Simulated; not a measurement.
# CoMn, revPBE with spin-orbit coupling: a self-consistent calculation at fixed positions

Program: an electronic-structure code (development build), plane waves with its own PAW datasets. The cell is a known structure type with other elements put in, at an estimated volume, with no exact symmetry. It was generated, and needn't be a real material.

## Input

Lengths are in Å, energies in eV and positions fractional. Keys for the starting density, mixing and convergence are left out.

```yaml
crystal:
  lattice:
    - [3.06988418, 0.08142287, -0.01783399]
    - [-0.03328334, 2.90702347, 0.00611858]
    - [0.182821, 0.01780042, 2.87338946]
  atoms:
    - { symbol: Co, position: [0.991610538, 0.018701413, 0.004620176], spin: 2.2, spin_axis: [0.22348, -0.22261, -0.94895] }
    - { symbol: Mn, position: [0.501032031, 0.488082628, 0.49783695], spin: 3.3, spin_axis: [0.47227, 0.75067, 0.46202] }
kpoints:
  mp_grid: { grid: [6, 6, 6], shift: [0.0, 0.0, 0.0] }
magnetization:
  noncollinear: true
  spin_orbit: true
scf:
  occupations: { method: fermi_dirac, width: 0.0356 }
hamiltonian:
  pseudopotentials: { kind: paw_fr }
  xc: revpbe
basis:
  ecutwfc: 420
```

## Result

The moments were held by a constraint that the input above leaves out: spin_locking {"lock_directions": true}.

- Free energy: -9031.8100 eV per cell, -4515.9050 eV per atom (its zero depends on the PAW datasets)
- Energy extrapolated to zero smearing: -9031.8032 eV per cell
- Valence electrons: 32
- k-points at the start of the run: 216
- Spin: spinor wavefunctions
- Total spin moment of the cell: about (1.7, 2.6, 1.6) μB

Electrons near each atom are the smooth valence density's integral over a sphere (radii in Å: Co 1.39, Mn 1.40). The spheres may overlap, only waves up to 11 Å⁻¹ are summed, and the values aren't ionic charges. The spin moments are the program's own, under a smooth weight round each atom that overlaps its neighbours', so an atom can show some of a neighbour's spin and they needn't add up to the total.

| Atom | Electrons | Spin moment (x, y, z), μB |
|---|---|---|
| Co 1 | 16.73 | 0.04, 0.06, 0.04 |
| Mn 2 | 14.49 | 1.53, 2.43, 1.50 |

Long-wave Fourier components of the smooth valence density, as its integral over the cell times exp(-iG·r), in electrons:

| h k l | d, Å | Re | Im |
|---|---|---|---|
| 1 0 0 | 3.066 | 2.23 | 0.74 |
| 0 1 0 | 2.907 | 2.19 | -2.23 |
| 0 0 1 | 2.874 | 2.24 | -0.50 |
| 1 0 1 | 2.160 | 18.2 | 0.30 |
| 1 1 0 | 2.125 | 17.9 | -0.11 |
| 1 -1 0 | 2.094 | 17.5 | 1.04 |
| 0 1 1 | 2.051 | 17.3 | -0.75 |
| 1 0 -1 | 2.039 | 17.2 | 0.64 |
| 0 1 -1 | 2.037 | 17.2 | -0.39 |
| 1 1 1 | 1.747 | 1.93 | -1.32 |
| 1 -1 1 | 1.721 | 1.86 | 1.59 |
| 1 1 -1 | 1.673 | 1.91 | -0.62 |
| 1 -1 -1 | 1.665 | 1.78 | 2.14 |
| 2 0 0 | 1.533 | 12.6 | 0.70 |
